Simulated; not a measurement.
# LaSb, HSE06: a self-consistent calculation at fixed positions

Program: an electronic-structure code (development build), plane waves with its own PAW datasets. The cell is a known structure type with other elements put in, at an estimated volume. It was generated, and needn't be a real material.

## Input

Lengths are in Å, energies in eV and positions fractional. Keys for the starting density, mixing and convergence are left out.

```yaml
crystal:
  lattice:
    - [0.0, 3.159525, 3.159525]
    - [3.159525, 0.0, 3.159525]
    - [3.159525, 3.159525, 0.0]
  atoms:
    - { symbol: La, position: [0.0, 0.0, 0.0] }
    - { symbol: Sb, position: [0.5, 0.5, 0.5] }
kpoints:
  mp_grid: { grid: [3, 3, 3], shift: [0, 0, 0] }
magnetization:
  spin_polarized: false
scf:
  occupations: { method: gaussian, width: 0.028 }
hamiltonian:
  pseudopotentials: { kind: paw }
  xc: hse06
basis:
  ecutwfc: 420
```

## Result

The hybrid ran on the mesh above. Its free energy and density were then corrected to a 5×5×5 mesh, by adding the change that a PBE run showed between the two meshes.

- Free energy: -12746.0767 eV per cell, -6373.0384 eV per atom (its zero depends on the PAW datasets)
- Valence electrons: 26
- k-points at the start of the run: 4
- Spin: not polarised

Electrons near each atom are the smooth valence density's integral over a sphere (radii in Å: La 1.40, Sb 1.40). The spheres may overlap, only waves up to 11 Å⁻¹ are summed, and the values aren't ionic charges.

| Atom | Electrons |
|---|---|
| La 1 | 8.20 |
| Sb 2 | 13.35 |

Long-wave Fourier components of the smooth valence density, as its integral over the cell times exp(-iG·r), in electrons:

| h k l | d, Å | Re | Im |
|---|---|---|---|
| 0 1 0 | 3.648 | -5.09 | 0.00 |
| 1 0 0 | 3.648 | -5.09 | 0.00 |
| 1 1 1 | 3.648 | -5.09 | 0.00 |
| 0 0 1 | 3.648 | -5.09 | 0.00 |
| 1 1 0 | 3.159 | 13.6 | 0.00 |
| 0 1 1 | 3.159 | 13.6 | 0.00 |
| 1 0 1 | 3.159 | 13.6 | 0.00 |
| 0 1 -1 | 2.234 | 8.67 | 0.00 |
| 1 0 -1 | 2.234 | 8.67 | 0.00 |
| 1 2 1 | 2.234 | 8.67 | 0.00 |
| 1 -1 0 | 2.234 | 8.67 | 0.00 |
| 2 1 1 | 2.234 | 8.67 | 0.00 |
| 1 1 2 | 2.234 | 8.67 | 0.00 |
| 0 2 1 | 1.905 | -4.26 | 0.00 |

This state isn't known to be the ground state.
